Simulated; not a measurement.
# Sc3Os4, r2SCAN: a self-consistent calculation at fixed positions

Program: an electronic-structure code (development build), plane waves with its own PAW datasets. The system is an isolated atom, molecule or cluster in a periodic box.

## Input

Lengths are in Å, energies in eV and positions fractional. Keys for the starting density, mixing and convergence are left out.

```yaml
crystal:
  lattice:
    - [12.002351, 0.0, 0.0]
    - [0.0, 13.806853, 0.0]
    - [0.0, 0.0, 12.662932]
  atoms:
    - { symbol: Sc, position: [0.507119173, 0.507344849, 0.504295354] }
    - { symbol: Sc, position: [0.606732236, 0.403259838, 0.666357047] }
    - { symbol: Sc, position: [0.389606412, 0.607211663, 0.333642953] }
    - { symbol: Os, position: [0.352005886, 0.405808233, 0.361302921] }
    - { symbol: Os, position: [0.543246576, 0.693999918, 0.477181401] }
    - { symbol: Os, position: [0.469977672, 0.306000082, 0.529885422] }
    - { symbol: Os, position: [0.647994114, 0.602159263, 0.642441441] }
kpoints:
  mp_grid: { grid: [1, 1, 1], shift: [0.0, 0.0, 0.0] }
magnetization:
  spin_polarized: false
scf:
  occupations: { method: fermi_dirac, width: 0.0585 }
  lower_state_search: "off"
hamiltonian:
  pseudopotentials: { kind: paw }
  xc: r2scan
basis:
  ecutwfc: 500
```

## Result

- Free energy: -51986.4258 eV per cell, -7426.6323 eV per atom (its zero depends on the PAW datasets)
- Energy extrapolated to zero smearing: -51986.3190 eV per cell
- Valence electrons: 97
- k-points at the start of the run: 1
- Spin: not polarised

Electrons near each atom are the smooth valence density's integral over a sphere (radii in Å: Sc 1.40, Os 1.40). The spheres may overlap, only waves up to 11 Å⁻¹ are summed, and the values aren't ionic charges.

| Atom | Electrons |
|---|---|
| Sc 1 | 9.56 |
| Sc 2 | 9.45 |
| Sc 3 | 9.38 |
| Os 4 | 14.40 |
| Os 5 | 14.51 |
| Os 6 | 14.45 |
| Os 7 | 14.49 |

Long-wave Fourier components of the smooth valence density, as its integral over the cell times exp(-iG·r), in electrons:

| h k l | d, Å | Re | Im |
|---|---|---|---|
| 0 1 0 | 13.807 | -63.8 | 1.64 |
| 0 0 1 | 12.663 | -71.6 | 1.21 |
| 1 0 0 | 12.002 | -75.2 | 1.54 |
| 0 1 1 | 9.332 | 45.7 | -1.74 |
| 0 1 -1 | 9.332 | 43.3 | -0.41 |
| 1 1 0 | 9.058 | 34.4 | -1.48 |
| 1 -1 0 | 9.058 | 60.5 | 0.27 |
| 1 0 1 | 8.711 | 30.3 | -2.61 |
| 1 0 -1 | 8.711 | 85.7 | -0.14 |
| 1 1 1 | 7.367 | -5.22 | 1.09 |
| 1 1 -1 | 7.367 | -42.0 | 1.12 |
| 1 -1 1 | 7.367 | -18.9 | 1.43 |
| 1 -1 -1 | 7.367 | -72.2 | -1.59 |
| 0 2 0 | 6.903 | 3.14 | -1.70 |

This state isn't known to be the ground state.
